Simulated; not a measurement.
# Sb, PBE: a self-consistent calculation at fixed positions

Program: an electronic-structure code (development build), plane waves with its own PAW datasets. The system is an isolated atom, molecule or cluster in a periodic box.

## Input

Lengths are in Å, energies in eV and positions fractional. Keys for the starting density, mixing and convergence are left out.

```yaml
crystal:
  lattice:
    - [6.018505, 0.0, 0.0]
    - [0.0, 8.167446, 0.0]
    - [0.0, 0.0, 7.800523]
  atoms:
    - { symbol: Sb, position: [0.400329, 0.359488, 0.050544] }
kpoints:
  mp_grid: { grid: [1, 1, 1], shift: [0.0, 0.0, 0.0] }
magnetization:
  spin_polarized: false
scf:
  occupations: { method: fermi_dirac }
  lower_state_search: "off"
hamiltonian:
  pseudopotentials: { kind: paw }
  xc: pbe
basis:
  ecutwfc: 420
```

## Result

- Free energy: -6480.6576 eV per cell, -6480.6576 eV per atom (its zero depends on the PAW datasets)
- Energy extrapolated to zero smearing: -6480.4525 eV per cell
- Valence electrons: 15
- k-points at the start of the run: 1
- Spin: not polarised

Electrons near each atom are the smooth valence density's integral over a sphere (radii in Å: Sb 1.40). The spheres may overlap, only waves up to 11 Å⁻¹ are summed, and the values aren't ionic charges.

| Atom | Electrons |
|---|---|
| Sb 1 | 12.80 |

Long-wave Fourier components of the smooth valence density, as its integral over the cell times exp(-iG·r), in electrons:

| h k l | d, Å | Re | Im |
|---|---|---|---|
| 0 1 0 | 8.167 | -8.67 | -10.6 |
| 0 0 1 | 7.801 | 12.9 | -4.23 |
| 1 0 0 | 6.019 | -10.4 | -7.52 |
| 0 1 1 | 5.641 | -10.5 | -6.67 |
| 0 1 -1 | 5.641 | -4.50 | -11.6 |
| 1 1 0 | 4.845 | 0.73 | 11.8 |
| 1 -1 0 | 4.845 | 11.5 | -3.01 |
| 1 0 1 | 4.765 | -11.2 | -3.57 |
| 1 0 -1 | 4.765 | -6.90 | -9.53 |
| 1 1 1 | 4.116 | 4.05 | 10.2 |
| 1 1 -1 | 4.116 | -2.77 | 10.6 |
| 1 -1 1 | 4.116 | 9.18 | -5.94 |
| 1 -1 -1 | 4.116 | 10.9 | 0.67 |
| 0 2 0 | 4.084 | -2.09 | 10.6 |

This state isn't known to be the ground state.
